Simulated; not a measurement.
# HoAs, PBEsol: a self-consistent calculation at fixed positions

Program: an electronic-structure code (development build), plane waves with its own PAW datasets. The cell is a known structure type with other elements put in, at an estimated volume. It was generated, and needn't be a real material.

## Input

Lengths are in Å, energies in eV and positions fractional. Keys for the starting density, mixing and convergence are left out.

```yaml
crystal:
  lattice:
    - [0.0, 2.897944, 2.897944]
    - [2.897944, 0.0, 2.897944]
    - [2.897944, 2.897944, 0.0]
  atoms:
    - { symbol: Ho, position: [0.0, 0.0, 0.0] }
    - { symbol: As, position: [0.5, 0.5, 0.5] }
kpoints:
  mp_grid: { grid: [5, 5, 5], shift: [0.0, 0.0, 0.0] }
magnetization:
  spin_polarized: false
scf:
  occupations: { method: fermi_dirac }
  lower_state_search: "off"
hamiltonian:
  pseudopotentials: { kind: paw }
  xc: pbesol
basis:
  ecutwfc: 420
```

## Result

- Free energy: -16021.4825 eV per cell, -8010.7413 eV per atom (its zero depends on the PAW datasets)
- Energy extrapolated to zero smearing: -16021.1511 eV per cell
- Valence electrons: 36
- k-points at the start of the run: 10
- Spin: not polarised

Electrons near each atom are the smooth valence density's integral over a sphere (radii in Å: Ho 1.40, As 1.40). The spheres may overlap, only waves up to 11 Å⁻¹ are summed, and the values aren't ionic charges.

| Atom | Electrons |
|---|---|
| Ho 1 | 18.91 |
| As 2 | 14.14 |

Long-wave Fourier components of the smooth valence density, as its integral over the cell times exp(-iG·r), in electrons:

| h k l | d, Å | Re | Im |
|---|---|---|---|
| 0 0 1 | 3.346 | 3.69 | 0.00 |
| 0 1 0 | 3.346 | 3.69 | 0.00 |
| 1 0 0 | 3.346 | 3.69 | 0.00 |
| 1 1 1 | 3.346 | 3.69 | 0.00 |
| 0 1 1 | 2.898 | 23.1 | 0.00 |
| 1 0 1 | 2.898 | 23.1 | 0.00 |
| 1 1 0 | 2.898 | 23.1 | 0.00 |
| 0 1 -1 | 2.049 | 16.9 | 0.00 |
| 1 0 -1 | 2.049 | 16.9 | 0.00 |
| 1 1 2 | 2.049 | 16.9 | 0.00 |
| 1 2 1 | 2.049 | 16.9 | 0.00 |
| 1 -1 0 | 2.049 | 16.9 | 0.00 |
| 2 1 1 | 2.049 | 16.9 | 0.00 |
| 0 1 2 | 1.748 | 1.73 | 0.00 |

This state isn't known to be the ground state.
